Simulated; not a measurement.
# Mn6Pt2, PBE with spin-orbit coupling: a self-consistent calculation at fixed positions

Program: an electronic-structure code (development build), plane waves with its own PAW datasets. The cell is a known structure type with other elements put in, at an estimated volume. It was generated, and needn't be a real material.

## Input

Lengths are in Å, energies in eV and positions fractional. Keys for the starting density, mixing and convergence are left out.

```yaml
crystal:
  lattice:
    - [4.93496, 0.0, 0.0]
    - [0.0, 4.93496, 0.0]
    - [0.0, 0.0, 4.93496]
  atoms:
    - { symbol: Mn, position: [0.25, 0.0, 0.5] }
    - { symbol: Mn, position: [0.5, 0.75, 0.0] }
    - { symbol: Mn, position: [0.75, 0.0, 0.5] }
    - { symbol: Mn, position: [0.5, 0.25, 0.0] }
    - { symbol: Mn, position: [0.0, 0.5, 0.75] }
    - { symbol: Mn, position: [0.0, 0.5, 0.25] }
    - { symbol: Pt, position: [0.0, 0.0, 0.0] }
    - { symbol: Pt, position: [0.5, 0.5, 0.5] }
kpoints:
  mp_grid: { grid: [4, 4, 4], shift: [0.0, 0.0, 0.0] }
magnetization:
  noncollinear: true
  spin_orbit: true
scf:
  occupations: { method: fermi_dirac, width: 0.0598 }
hamiltonian:
  pseudopotentials: { kind: paw_fr }
  xc: pbe
basis:
  ecutwfc: 420
```

## Result

- Free energy: -48505.7539 eV per cell, -6063.2192 eV per atom (its zero depends on the PAW datasets)
- Energy extrapolated to zero smearing: -48505.6585 eV per cell
- Valence electrons: 126
- k-points at the start of the run: 10
- Spin: spinor wavefunctions, with every site's spin moment under 0.01 μB

Electrons near each atom are the smooth valence density's integral over a sphere (radii in Å: Mn 1.40, Pt 1.40). The spheres may overlap, only waves up to 11 Å⁻¹ are summed, and the values aren't ionic charges.

| Atom | Electrons |
|---|---|
| Mn 1 | 14.38 |
| Mn 2 | 14.38 |
| Mn 3 | 14.38 |
| Mn 4 | 14.38 |
| Mn 5 | 14.38 |
| Mn 6 | 14.38 |
| Pt 7 | 16.94 |
| Pt 8 | 16.94 |

Long-wave Fourier components of the smooth valence density, as the integral over the cell of the density times exp(-iG·r), in electrons:

| h k l | d, Å | Re | Im |
|---|---|---|---|
| 0 1 1 | 3.490 | 1.89 | 0.00 |
| 0 1 -1 | 3.490 | 1.89 | 0.00 |
| 1 0 1 | 3.490 | 1.89 | 0.00 |
| 1 0 -1 | 3.490 | 1.89 | 0.00 |
| 1 1 0 | 3.490 | 1.89 | 0.00 |
| 1 -1 0 | 3.490 | 1.89 | 0.00 |
| 0 0 2 | 2.467 | 35.4 | 0.00 |
| 0 2 0 | 2.467 | 35.4 | 0.00 |
| 2 0 0 | 2.467 | 35.4 | 0.00 |
| 0 1 2 | 2.207 | 32.7 | 0.00 |
| 0 1 -2 | 2.207 | 32.7 | 0.00 |
| 0 2 1 | 2.207 | -32.7 | 0.00 |
| 0 2 -1 | 2.207 | -32.7 | 0.00 |
| 1 0 2 | 2.207 | -32.7 | 0.00 |

A later search on this cell and these settings reached a state 605 meV per atom lower, so the state above isn't the ground state.
